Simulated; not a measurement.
# Ag6Te4Cs2, r2SCAN with spin-orbit coupling: a self-consistent calculation at fixed positions

Program: an electronic-structure code (development build), plane waves with its own PAW datasets. The cell is a known structure type with other elements put in, at an estimated volume. It was generated, and needn't be a real material.

## Input

Lengths are in Å, energies in eV and positions fractional. Keys for the starting density, mixing and convergence are left out.

```yaml
crystal:
  lattice:
    - [0.0, 4.697542, 0.0]
    - [8.926042, -2.348771, 0.0]
    - [3.649513, 0.0, -8.581047]
  atoms:
    - { symbol: Ag, position: [0.6925, 0.385, 0.542] }
    - { symbol: Ag, position: [0.3075, 0.615, 0.458] }
    - { symbol: Te, position: [0.5204, 0.0408, 0.7735] }
    - { symbol: Te, position: [0.4796, 0.9592, 0.2265] }
    - { symbol: Te, position: [0.2018, 0.4036, 0.2991] }
    - { symbol: Te, position: [0.7982, 0.5964, 0.7009] }
    - { symbol: Ag, position: [0.0622, 0.1244, 0.5922] }
    - { symbol: Ag, position: [0.9378, 0.8756, 0.4078] }
    - { symbol: Cs, position: [0.1347, 0.2694, 0.9535] }
    - { symbol: Cs, position: [0.8653, 0.7306, 0.0465] }
    - { symbol: Ag, position: [0.5878, 0.1756, 0.3745] }
    - { symbol: Ag, position: [0.4122, 0.8244, 0.6255] }
kpoints:
  mp_grid: { grid: [4, 3, 2], shift: [0.0, 0.0, 0.5] }
magnetization:
  noncollinear: true
  spin_orbit: true
scf:
  occupations: { method: fermi_dirac, width: 0.1111 }
hamiltonian:
  pseudopotentials: { kind: paw_fr }
  xc: r2scan
basis:
  ecutwfc: 500
```

## Result

- Free energy: -84863.2285 eV per cell, -7071.9357 eV per atom (its zero depends on the PAW datasets)
- Energy extrapolated to zero smearing: -84863.2277 eV per cell
- Valence electrons: 196
- k-points at the start of the run: 12
- Spin: spinor wavefunctions, with every site's spin moment under 0.01 μB

Electrons near each atom are the smooth valence density's integral over a sphere (radii in Å: Ag 1.40, Te 1.40, Cs 1.40). The spheres may overlap, only waves up to 11 Å⁻¹ are summed, and the values aren't ionic charges.

| Atom | Electrons |
|---|---|
| Ag 1 | 17.98 |
| Ag 2 | 17.98 |
| Te 3 | 14.16 |
| Te 4 | 14.16 |
| Te 5 | 14.13 |
| Te 6 | 14.13 |
| Ag 7 | 18.02 |
| Ag 8 | 18.02 |
| Cs 9 | 6.69 |
| Cs 10 | 6.69 |
| Ag 11 | 18.00 |
| Ag 12 | 18.00 |

Long-wave Fourier components of the smooth valence density, as its integral over the cell times exp(-iG·r), in electrons:

| h k l | d, Å | Re | Im |
|---|---|---|---|
| 0 0 1 | 8.581 | -80.1 | 0.00 |
| 0 1 0 | 8.214 | 17.2 | 0.00 |
| 0 1 1 | 7.604 | -3.85 | 0.00 |
| 0 1 -1 | 5.031 | 9.50 | 0.00 |
| 0 1 2 | 4.616 | -5.74 | 0.00 |
| 1 0 0 | 4.516 | -19.0 | 0.00 |
| 1 -1 0 | 4.516 | -19.0 | 0.00 |
| 0 2 1 | 4.443 | 24.2 | 0.00 |
| 0 0 2 | 4.290 | 4.01 | 0.00 |
| 1 0 1 | 4.187 | -6.68 | 0.00 |
| 1 -1 -1 | 4.187 | -6.68 | 0.00 |
| 0 2 0 | 4.107 | 5.69 | 0.00 |
| 1 0 -1 | 3.830 | 16.9 | 0.00 |
| 1 -1 1 | 3.830 | 16.9 | 0.00 |

This state isn't known to be the ground state.
